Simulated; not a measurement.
# As8Nd4, PBE: a self-consistent calculation at fixed positions

Program: an electronic-structure code (development build), plane waves with its own PAW datasets. The cell is disordered. It was generated, and needn't be a real material.

## Input

Lengths are in Å, energies in eV and positions fractional. Keys for the starting density, mixing and convergence are left out.

```yaml
crystal:
  lattice:
    - [5.760266, 1.243437, -0.273931]
    - [-0.212647, 7.566657, 0.329309]
    - [0.13901, 0.69137, 6.746744]
  atoms:
    - { symbol: As, position: [0.322125, 0.768003, 0.700725] }
    - { symbol: As, position: [0.107382, 0.865979, 0.001102] }
    - { symbol: As, position: [0.023515, 0.627306, 0.278581] }
    - { symbol: As, position: [0.38945, 0.425794, 0.79556] }
    - { symbol: As, position: [0.192715, 0.228514, 0.090884] }
    - { symbol: As, position: [0.657261, 0.339323, 0.521061] }
    - { symbol: As, position: [0.475121, 0.992569, 0.943779] }
    - { symbol: As, position: [0.820654, 0.131656, 0.831416] }
    - { symbol: Nd, position: [0.218449, 0.172219, 0.544232] }
    - { symbol: Nd, position: [0.887284, 0.604201, 0.711508] }
    - { symbol: Nd, position: [0.543532, 0.598518, 0.137854] }
    - { symbol: Nd, position: [0.773779, 0.011514, 0.304894] }
kpoints:
  mp_grid: { grid: [3, 3, 3], shift: [0.5, 0.5, 0.5] }
magnetization:
  spin_polarized: false
scf:
  occupations: { method: fermi_dirac }
  lower_state_search: "off"
hamiltonian:
  pseudopotentials: { kind: paw }
  xc: pbe
basis:
  ecutwfc: 420
```

## Result

- Free energy: -68171.9387 eV per cell, -5680.9949 eV per atom (its zero depends on the PAW datasets)
- Energy extrapolated to zero smearing: -68170.7190 eV per cell
- Valence electrons: 176
- k-points at the start of the run: 14
- Spin: not polarised

Electrons near each atom are the smooth valence density's integral over a sphere (radii in Å: As 1.40, Nd 1.40). The spheres may overlap, only waves up to 11 Å⁻¹ are summed, and the values aren't ionic charges.

| Atom | Electrons |
|---|---|
| As 1 | 14.09 |
| As 2 | 14.25 |
| As 3 | 14.05 |
| As 4 | 14.14 |
| As 5 | 13.95 |
| As 6 | 14.22 |
| As 7 | 14.22 |
| As 8 | 14.11 |
| Nd 9 | 11.58 |
| Nd 10 | 11.54 |
| Nd 11 | 11.56 |
| Nd 12 | 11.55 |

Long-wave Fourier components of the smooth valence density, as its integral over the cell times exp(-iG·r), in electrons:

| h k l | d, Å | Re | Im |
|---|---|---|---|
| 0 1 0 | 7.370 | 4.69 | -4.39 |
| 0 0 1 | 6.709 | 17.9 | 18.2 |
| 1 0 0 | 5.799 | -0.94 | -11.9 |
| 0 1 1 | 5.372 | 25.0 | 9.43 |
| 1 1 0 | 5.028 | 12.7 | 7.74 |
| 0 1 -1 | 4.632 | 13.9 | 9.60 |
| 1 0 -1 | 4.458 | -9.12 | -0.49 |
| 1 0 1 | 4.320 | 4.96 | -32.1 |
| 1 -1 0 | 4.198 | -2.10 | -10.3 |
| 1 1 1 | 4.173 | 1.97 | 15.1 |
| 1 1 -1 | 3.889 | -7.79 | -19.3 |
| 1 -1 -1 | 3.744 | 8.35 | 20.3 |
| 0 2 0 | 3.685 | -3.20 | -15.1 |
| 0 2 1 | 3.452 | -0.55 | -2.20 |

This state isn't known to be the ground state.
